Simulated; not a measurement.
# B2Fe2Tm, PBE: a self-consistent calculation at fixed positions

Program: an electronic-structure code (development build), plane waves with its own PAW datasets. The cell is a known structure type with other elements put in, then strained and with its atoms displaced. It was generated, and needn't be a real material.

## Input

Lengths are in Å, energies in eV and positions fractional. Keys for the starting density, mixing and convergence are left out.

```yaml
crystal:
  lattice:
    - [0.004456, 3.378772, 0.006379]
    - [3.443807, 0.004456, 0.012129]
    - [1.707936, 1.683096, -4.538767]
  atoms:
    - { symbol: B, position: [0.405694, 0.402888, 0.213266] }
    - { symbol: B, position: [0.680599, 0.63108, 0.743561] }
    - { symbol: Fe, position: [0.780048, 0.309964, 0.475091] }
    - { symbol: Fe, position: [0.242823, 0.78578, 0.533925] }
    - { symbol: Tm, position: [0.038906, 0.011506, 0.994392] }
kpoints:
  mp_grid: { grid: [6, 6, 4], shift: [0.0, 0.5, 0.5] }
magnetization:
  spin_polarized: false
scf:
  occupations: { method: fermi_dirac }
  lower_state_search: "off"
hamiltonian:
  pseudopotentials: { kind: paw }
  xc: pbe
basis:
  ecutwfc: 420
```

## Result

- Free energy: -22184.8392 eV per cell, -4436.9678 eV per atom (its zero depends on the PAW datasets)
- Energy extrapolated to zero smearing: -22184.6190 eV per cell
- Valence electrons: 61
- k-points at the start of the run: 72
- Spin: not polarised

Electrons near each atom are the smooth valence density's integral over a sphere (radii in Å: B 1.15, Fe 1.40, Tm 1.40). The spheres may overlap, only waves up to 11 Å⁻¹ are summed, and the values aren't ionic charges.

| Atom | Electrons |
|---|---|
| B 1 | 2.94 |
| B 2 | 3.26 |
| Fe 3 | 16.59 |
| Fe 4 | 16.69 |
| Tm 5 | 21.22 |

Long-wave Fourier components of the smooth valence density, as its integral over the cell times exp(-iG·r), in electrons:

| h k l | d, Å | Re | Im |
|---|---|---|---|
| 0 0 1 | 4.548 | -7.46 | 1.50 |
| 0 1 0 | 3.228 | 12.3 | -0.38 |
| 0 1 1 | 3.213 | 11.7 | 0.15 |
| 1 0 0 | 3.171 | 16.7 | -3.61 |
| 1 0 1 | 3.163 | 15.0 | -3.21 |
| 1 1 1 | 2.415 | -3.38 | 3.51 |
| 1 -1 0 | 2.409 | -4.07 | -7.16 |
| 0 1 -1 | 2.284 | 18.6 | -2.93 |
| 0 0 2 | 2.274 | 28.8 | -0.55 |
| 0 1 2 | 2.268 | 19.0 | -1.77 |
| 1 0 -1 | 2.261 | 7.85 | -3.77 |
| 1 0 2 | 2.252 | 8.81 | -1.66 |
| 1 1 0 | 2.140 | 27.9 | -10.2 |
| 1 -1 1 | 2.131 | 29.7 | 1.88 |

This state isn't known to be the ground state.
